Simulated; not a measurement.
# Te6Na2Ni2, r2SCAN0: a self-consistent calculation at fixed positions

Program: an electronic-structure code (development build), plane waves with its own PAW datasets. The cell is a known structure type with other elements put in, at an estimated volume. It was generated, and needn't be a real material.

## Input

Lengths are in Å, energies in eV and positions fractional. Keys for the starting density, mixing and convergence are left out.

```yaml
crystal:
  lattice:
    - [3.866774, 0.0, 0.0]
    - [1.933387, -6.426158, 0.0]
    - [0.0, 0.0, -9.457728]
  atoms:
    - { symbol: Te, position: [0.9251, 0.1498, 0.75] }
    - { symbol: Te, position: [0.0749, 0.8502, 0.25] }
    - { symbol: Te, position: [0.6245, 0.751, 0.9431] }
    - { symbol: Te, position: [0.3755, 0.249, 0.4431] }
    - { symbol: Te, position: [0.3755, 0.249, 0.0569] }
    - { symbol: Te, position: [0.6245, 0.751, 0.5569] }
    - { symbol: Na, position: [0.2558, 0.4884, 0.75] }
    - { symbol: Na, position: [0.7442, 0.5116, 0.25] }
    - { symbol: Ni, position: [0.0, 0.0, 0.0] }
    - { symbol: Ni, position: [0.0, 0.0, 0.5] }
kpoints:
  mp_grid: { grid: [4, 2, 1], shift: [0, 0, 0] }
magnetization:
  spin_polarized: false
scf:
  occupations: { method: gaussian, width: 0.0257 }
hamiltonian:
  pseudopotentials: { kind: paw }
  xc: r2scan0
basis:
  ecutwfc: 500
```

## Result

The hybrid ran on the mesh above. Its free energy and density were then corrected to a 5×3×2 mesh, by adding the change that an r2SCAN run showed between the two meshes.

- Free energy: -56632.3652 eV per cell, -5663.2365 eV per atom (its zero depends on the PAW datasets)
- Valence electrons: 150
- k-points at the start of the run: 6
- Spin: not polarised

Electrons near each atom are the smooth valence density's integral over a sphere (radii in Å: Te 1.40, Na 1.40, Ni 1.38). The spheres may overlap, only waves up to 11 Å⁻¹ are summed, and the values aren't ionic charges.

| Atom | Electrons |
|---|---|
| Te 1 | 14.08 |
| Te 2 | 14.08 |
| Te 3 | 14.10 |
| Te 4 | 14.10 |
| Te 5 | 14.10 |
| Te 6 | 14.10 |
| Na 7 | 8.37 |
| Na 8 | 8.37 |
| Ni 9 | 17.90 |
| Ni 10 | 17.90 |

Long-wave Fourier components of the smooth valence density, as its integral over the cell times exp(-iG·r), in electrons:

| h k l | d, Å | Re | Im |
|---|---|---|---|
| 0 1 0 | 6.426 | 34.0 | 0.00 |
| 0 1 1 | 5.315 | 4.09 | 0.00 |
| 0 1 -1 | 5.315 | -4.09 | 0.00 |
| 0 0 2 | 4.729 | 29.2 | 0.00 |
| 0 1 2 | 3.809 | 31.4 | 0.00 |
| 0 1 -2 | 3.809 | 31.4 | 0.00 |
| 1 0 0 | 3.703 | 17.5 | 0.00 |
| 1 1 0 | 3.703 | 17.5 | 0.00 |
| 1 0 1 | 3.448 | -5.90 | 0.00 |
| 1 0 -1 | 3.448 | 5.90 | 0.00 |
| 1 1 1 | 3.448 | 5.90 | 0.00 |
| 1 1 -1 | 3.448 | -5.90 | 0.00 |
| 0 2 0 | 3.213 | -4.20 | 0.00 |
| 0 2 1 | 3.042 | 15.6 | 0.00 |

This state isn't known to be the ground state.
